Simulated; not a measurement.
# S8Cr5K, r2SCAN: a self-consistent calculation at fixed positions

Program: an electronic-structure code (development build), plane waves with its own PAW datasets. The cell is strained, with displaced atoms. It was generated, and needn't be a real material.

## Input

Lengths are in Å, energies in eV and positions fractional. Keys for the starting density, mixing and convergence are left out.

```yaml
crystal:
  lattice:
    - [0.009604, 3.484011, -0.048794]
    - [8.920567, -1.717211, -0.067976]
    - [2.318131, 0.123761, -8.349655]
  atoms:
    - { symbol: S, position: [0.204515, 0.213675, 0.14925] }
    - { symbol: S, position: [0.925008, 0.850685, 0.845646] }
    - { symbol: S, position: [0.238346, 0.492454, 0.842578] }
    - { symbol: S, position: [0.747612, 0.542927, 0.128636] }
    - { symbol: Cr, position: [0.004471, 0.035577, 0.041579] }
    - { symbol: Cr, position: [0.276671, 0.680811, 0.946703] }
    - { symbol: Cr, position: [0.705374, 0.340784, 0.995315] }
    - { symbol: Cr, position: [0.32966, 0.603924, 0.314958] }
    - { symbol: Cr, position: [0.754411, 0.419955, 0.658098] }
    - { symbol: S, position: [0.621652, 0.157042, 0.835286] }
    - { symbol: S, position: [0.457047, 0.869752, 0.197415] }
    - { symbol: S, position: [0.178424, 0.341652, 0.493882] }
    - { symbol: S, position: [0.766361, 0.624333, 0.49211] }
    - { symbol: K, position: [0.60597, 0.011524, 0.493145] }
kpoints:
  mp_grid: { grid: [5, 2, 2], shift: [0.0, 0.5, 0.0] }
magnetization:
  spin_polarized: false
scf:
  occupations: { method: fermi_dirac }
  lower_state_search: "off"
hamiltonian:
  pseudopotentials: { kind: paw }
  xc: r2scan
basis:
  ecutwfc: 500
```

## Result

- Free energy: -25707.6524 eV per cell, -1836.2609 eV per atom (its zero depends on the PAW datasets)
- Energy extrapolated to zero smearing: -25707.3454 eV per cell
- Valence electrons: 127
- k-points at the start of the run: 10
- Spin: not polarised

Electrons near each atom are the smooth valence density's integral over a sphere (radii in Å: S 1.32, Cr 1.40, K 1.40). The spheres may overlap, only waves up to 11 Å⁻¹ are summed, and the values aren't ionic charges.

| Atom | Electrons |
|---|---|
| S 1 | 5.68 |
| S 2 | 5.41 |
| S 3 | 5.67 |
| S 4 | 5.48 |
| Cr 5 | 13.54 |
| Cr 6 | 13.74 |
| Cr 7 | 13.85 |
| Cr 8 | 13.53 |
| Cr 9 | 13.73 |
| S 10 | 5.38 |
| S 11 | 5.40 |
| S 12 | 5.33 |
| S 13 | 5.68 |
| K 14 | 7.81 |

Long-wave Fourier components of the smooth valence density, as its integral over the cell times exp(-iG·r), in electrons:

| h k l | d, Å | Re | Im |
|---|---|---|---|
| 0 1 0 | 8.575 | -20.0 | -2.04 |
| 0 0 1 | 8.323 | 24.4 | -0.32 |
| 0 1 1 | 7.025 | 16.8 | -7.08 |
| 0 1 -1 | 5.284 | -1.12 | 3.33 |
| 0 2 1 | 4.332 | -26.2 | -4.24 |
| 0 2 0 | 4.288 | 12.5 | -5.08 |
| 0 1 2 | 4.234 | -9.21 | -12.2 |
| 0 0 2 | 4.161 | 22.0 | 1.83 |
| 0 2 2 | 3.513 | 15.1 | -11.0 |
| 0 2 -1 | 3.442 | 5.35 | -1.18 |
| 1 -1 0 | 3.415 | -11.7 | 4.54 |
| 1 0 0 | 3.412 | -3.01 | 4.29 |
| 0 1 -2 | 3.392 | 23.9 | -2.82 |
| 1 0 1 | 3.252 | -4.71 | -1.04 |

This state isn't known to be the ground state.
